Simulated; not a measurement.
# TbRb3, PBE: a self-consistent calculation at fixed positions

Program: an electronic-structure code (development build), plane waves with its own PAW datasets. The cell is a known structure type with other elements put in, at an estimated volume. It was generated, and needn't be a real material.

## Input

Lengths are in Å, energies in eV and positions fractional. Keys for the starting density, mixing and convergence are left out.

```yaml
crystal:
  lattice:
    - [5.35771, 0.0, 0.0]
    - [0.0, 5.35771, 0.0]
    - [0.0, 0.0, 5.35771]
  atoms:
    - { symbol: Tb, position: [0.0, 0.0, 0.0] }
    - { symbol: Rb, position: [0.0, 0.5, 0.5] }
    - { symbol: Rb, position: [0.5, 0.0, 0.5] }
    - { symbol: Rb, position: [0.5, 0.5, 0.0] }
kpoints:
  mp_grid: { grid: [4, 4, 4], shift: [0.0, 0.0, 0.0] }
magnetization:
  spin_polarized: false
scf:
  occupations: { method: gaussian, width: 0.0428 }
  lower_state_search: "off"
hamiltonian:
  pseudopotentials: { kind: paw }
  xc: pbe
basis:
  ecutwfc: 420
```

## Result

- Free energy: -19736.6059 eV per cell, -4934.1515 eV per atom (its zero depends on the PAW datasets)
- Energy extrapolated to zero smearing: -19736.5765 eV per cell
- Valence electrons: 46
- k-points at the start of the run: 10
- Spin: not polarised

Electrons near each atom are the smooth valence density's integral over a sphere (radii in Å: Tb 1.40, Rb 1.40). The spheres may overlap, only waves up to 11 Å⁻¹ are summed, and the values aren't ionic charges.

| Atom | Electrons |
|---|---|
| Tb 1 | 16.87 |
| Rb 2 | 7.52 |
| Rb 3 | 7.52 |
| Rb 4 | 7.52 |

Long-wave Fourier components of the smooth valence density, as its integral over the cell times exp(-iG·r), in electrons:

| h k l | d, Å | Re | Im |
|---|---|---|---|
| 0 0 1 | 5.358 | 9.13 | 0.00 |
| 0 1 0 | 5.358 | 9.13 | 0.00 |
| 1 0 0 | 5.358 | 9.13 | 0.00 |
| 0 1 1 | 3.788 | 8.18 | 0.00 |
| 0 1 -1 | 3.788 | 8.18 | 0.00 |
| 1 0 1 | 3.788 | 8.18 | 0.00 |
| 1 0 -1 | 3.788 | 8.18 | 0.00 |
| 1 1 0 | 3.788 | 8.18 | 0.00 |
| 1 -1 0 | 3.788 | 8.18 | 0.00 |
| 1 1 1 | 3.093 | 24.7 | 0.00 |
| 1 1 -1 | 3.093 | 24.7 | 0.00 |
| 1 -1 1 | 3.093 | 24.7 | 0.00 |
| 1 -1 -1 | 3.093 | 24.7 | 0.00 |
| 0 0 2 | 2.679 | 21.4 | 0.00 |

A later search on this cell and these settings reached a state 25 meV per atom lower, so the state above isn't the ground state.
